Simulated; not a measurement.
# Mn10P10Rb10, r2SCAN: a self-consistent calculation at fixed positions

Program: an electronic-structure code (development build), plane waves with its own PAW datasets. The cell is a slab in vacuum. It was generated, and needn't be a real material.

## Input

Lengths are in Å, energies in eV and positions fractional. Keys for the starting density, mixing and convergence are left out.

```yaml
crystal:
  lattice:
    - [4.250495, 0.0, 0.0]
    - [-0.010874, 7.933468, 0.0]
    - [0.0, 0.0, 29.851757]
  atoms:
    - { symbol: Mn, position: [0.004428, 0.99423, 0.034283] }
    - { symbol: Mn, position: [0.997638, 0.998217, 0.177527] }
    - { symbol: Mn, position: [0.004665, 0.995796, 0.321608] }
    - { symbol: Mn, position: [0.009746, 0.00621, 0.463566] }
    - { symbol: Mn, position: [0.997061, 0.997025, 0.605159] }
    - { symbol: Mn, position: [0.513081, 0.001865, 0.105856] }
    - { symbol: Mn, position: [0.504999, 0.001239, 0.249392] }
    - { symbol: Mn, position: [0.508381, 0.008291, 0.390965] }
    - { symbol: Mn, position: [0.505029, 0.005217, 0.531693] }
    - { symbol: Mn, position: [0.494954, 0.990964, 0.67788] }
    - { symbol: P, position: [0.482944, 0.176957, 0.034389] }
    - { symbol: P, position: [0.507454, 0.174547, 0.177123] }
    - { symbol: P, position: [0.505986, 0.173762, 0.320271] }
    - { symbol: P, position: [0.519654, 0.179137, 0.464819] }
    - { symbol: P, position: [0.493524, 0.185865, 0.605063] }
    - { symbol: P, position: [0.005861, 0.823375, 0.107201] }
    - { symbol: P, position: [0.008561, 0.819383, 0.24885] }
    - { symbol: P, position: [0.990042, 0.82091, 0.392372] }
    - { symbol: P, position: [0.002975, 0.823363, 0.535532] }
    - { symbol: P, position: [0.006866, 0.825887, 0.677798] }
    - { symbol: Rb, position: [0.483682, 0.637905, 0.034648] }
    - { symbol: Rb, position: [0.516045, 0.636711, 0.177331] }
    - { symbol: Rb, position: [0.478813, 0.643526, 0.321846] }
    - { symbol: Rb, position: [0.498518, 0.639303, 0.462896] }
    - { symbol: Rb, position: [0.503013, 0.635827, 0.606584] }
    - { symbol: Rb, position: [0.004304, 0.364015, 0.106224] }
    - { symbol: Rb, position: [0.993023, 0.355469, 0.249847] }
    - { symbol: Rb, position: [0.007063, 0.357733, 0.392104] }
    - { symbol: Rb, position: [0.00682, 0.36361, 0.534702] }
    - { symbol: Rb, position: [0.998573, 0.352448, 0.677718] }
kpoints:
  mp_grid: { grid: [4, 3, 1], shift: [0.0, 0.5, 0.0] }
magnetization:
  spin_polarized: false
scf:
  occupations: { method: fermi_dirac }
  lower_state_search: "off"
hamiltonian:
  pseudopotentials: { kind: paw }
  xc: r2scan
basis:
  ecutwfc: 500
```

## Result

- Free energy: -79401.6456 eV per cell, -2646.7215 eV per atom (its zero depends on the PAW datasets)
- Energy extrapolated to zero smearing: -79401.0090 eV per cell
- Valence electrons: 290
- k-points at the start of the run: 7
- Spin: not polarised

Electrons near each atom are the smooth valence density's integral over a sphere (radii in Å: Mn 1.40, P 1.39, Rb 1.40). The spheres may overlap, only waves up to 11 Å⁻¹ are summed, and the values aren't ionic charges.

| Atom | Electrons |
|---|---|
| Mn 1 | 14.08 |
| Mn 2 | 14.26 |
| Mn 3 | 14.25 |
| Mn 4 | 14.25 |
| Mn 5 | 14.21 |
| Mn 6 | 14.24 |
| Mn 7 | 14.24 |
| Mn 8 | 14.24 |
| Mn 9 | 14.27 |
| Mn 10 | 14.10 |
| P 11 | 4.31 |
| P 12 | 4.48 |
| P 13 | 4.51 |
| P 14 | 4.53 |
| P 15 | 4.41 |
| P 16 | 4.48 |
| P 17 | 4.45 |
| P 18 | 4.46 |
| P 19 | 4.46 |
| P 20 | 4.36 |
| Rb 21 | 7.47 |
| Rb 22 | 7.51 |
| Rb 23 | 7.51 |
| Rb 24 | 7.51 |
| Rb 25 | 7.50 |
| Rb 26 | 7.50 |
| Rb 27 | 7.51 |
| Rb 28 | 7.51 |
| Rb 29 | 7.51 |
| Rb 30 | 7.48 |

Long-wave Fourier components of the smooth valence density, as the integral over the cell of the density times exp(-iG·r), in electrons:

| h k l | d, Å | Re | Im |
|---|---|---|---|
| 0 0 1 | 29.852 | -62.9 | -79.7 |
| 0 0 2 | 14.926 | 15.5 | -60.7 |
| 0 0 3 | 9.951 | 16.9 | -8.75 |
| 0 1 0 | 7.934 | 112 | -0.36 |
| 0 1 1 | 7.667 | -23.9 | -28.3 |
| 0 1 -1 | 7.667 | -24.4 | 33.5 |
| 0 0 4 | 7.463 | -12.5 | -6.62 |
| 0 1 2 | 7.005 | 6.14 | -22.3 |
| 0 1 -2 | 7.005 | 4.82 | 23.5 |
| 0 1 3 | 6.203 | 5.98 | -1.60 |
| 0 1 -3 | 6.203 | 8.04 | 5.90 |
| 0 0 5 | 5.970 | -6.15 | -24.9 |
| 0 1 4 | 5.436 | -2.65 | -2.34 |
| 0 1 -4 | 5.436 | -5.41 | 2.33 |

This state isn't known to be the ground state. Spin polarisation was switched off, and a magnetic state may lie much lower.
